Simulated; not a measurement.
# VK3O8C, r2SCAN: a self-consistent calculation at fixed positions

Program: an electronic-structure code (development build), plane waves with its own PAW datasets. The cell is strained, with displaced atoms. It was generated, and needn't be a real material.

## Input

Lengths are in Å, energies in eV and positions fractional. Keys for the starting density, mixing and convergence are left out.

```yaml
crystal:
  lattice:
    - [4.476046, 4.61692906, 0.01204009]
    - [4.52739601, -4.66663866, -0.01070599]
    - [3.04196603, -0.02830605, -4.73755461]
  atoms:
    - { symbol: V, position: [0.42450166, 0.41849883, 0.79501644] }
    - { symbol: K, position: [0.99377787, 0.00340109, 0.72048788] }
    - { symbol: K, position: [0.77345651, 0.34158805, 0.15674235] }
    - { symbol: K, position: [0.32819479, 0.76574807, 0.16532874] }
    - { symbol: O, position: [0.30440772, 0.29976224, 0.1456899] }
    - { symbol: O, position: [0.65999956, 0.6650006, 0.72678368] }
    - { symbol: O, position: [0.66942167, 0.65741992, 0.33025684] }
    - { symbol: O, position: [0.91766439, 0.91974914, 0.30989865] }
    - { symbol: O, position: [0.44669902, 0.1740995, 0.70082989] }
    - { symbol: O, position: [0.16288038, 0.44389502, 0.70034654] }
    - { symbol: O, position: [0.64311935, 0.22891924, 0.72076764] }
    - { symbol: O, position: [0.23287964, 0.64598364, 0.72872569] }
    - { symbol: C, position: [0.75047144, 0.76798919, 0.44640356] }
kpoints:
  mp_grid: { grid: [3, 3, 4], shift: [0.5, 0.0, 0.5] }
magnetization:
  spin_polarized: false
scf:
  occupations: { method: fermi_dirac }
  lower_state_search: "off"
hamiltonian:
  pseudopotentials: { kind: paw }
  xc: r2scan
basis:
  ecutwfc: 500
```

## Result

- Free energy: -12347.0665 eV per cell, -949.7743 eV per atom (its zero depends on the PAW datasets)
- Energy extrapolated to zero smearing: -12347.0665 eV per cell
- Valence electrons: 92
- k-points at the start of the run: 18
- Spin: not polarised

Electrons near each atom are the smooth valence density's integral over a sphere (radii in Å: V 1.40, K 1.40, O 0.95, C 1.06). The spheres may overlap, only waves up to 11 Å⁻¹ are summed, and the values aren't ionic charges.

| Atom | Electrons |
|---|---|
| V 1 | 14.04 |
| K 2 | 7.82 |
| K 3 | 7.85 |
| K 4 | 7.85 |
| O 5 | 5.68 |
| O 6 | 5.96 |
| O 7 | 5.91 |
| O 8 | 6.07 |
| O 9 | 5.88 |
| O 10 | 5.70 |
| O 11 | 5.87 |
| O 12 | 5.70 |
| C 13 | 5.95 |

Long-wave Fourier components of the smooth valence density, as the integral over the cell of the density times exp(-iG·r), in electrons:

| h k l | d, Å | Re | Im |
|---|---|---|---|
| 0 1 0 | 5.889 | -13.4 | -2.31 |
| 1 0 0 | 5.851 | -12.8 | -1.41 |
| 0 1 1 | 4.819 | 6.43 | -16.2 |
| 1 0 1 | 4.773 | 6.07 | -17.2 |
| 0 0 1 | 4.738 | -0.86 | 16.0 |
| 1 -1 0 | 4.641 | 18.3 | -0.21 |
| 1 1 1 | 4.302 | -13.6 | 1.95 |
| 1 1 0 | 3.788 | 11.9 | 12.7 |
| 1 -1 -1 | 3.324 | -5.53 | -4.87 |
| 1 -1 1 | 3.308 | -6.61 | 4.03 |
| 0 2 1 | 3.174 | 7.69 | 20.4 |
| 2 0 1 | 3.136 | 8.03 | 22.9 |
| 1 0 -1 | 3.106 | -12.7 | 0.67 |
| 0 1 -1 | 3.105 | -14.0 | 0.20 |

This state isn't known to be the ground state.
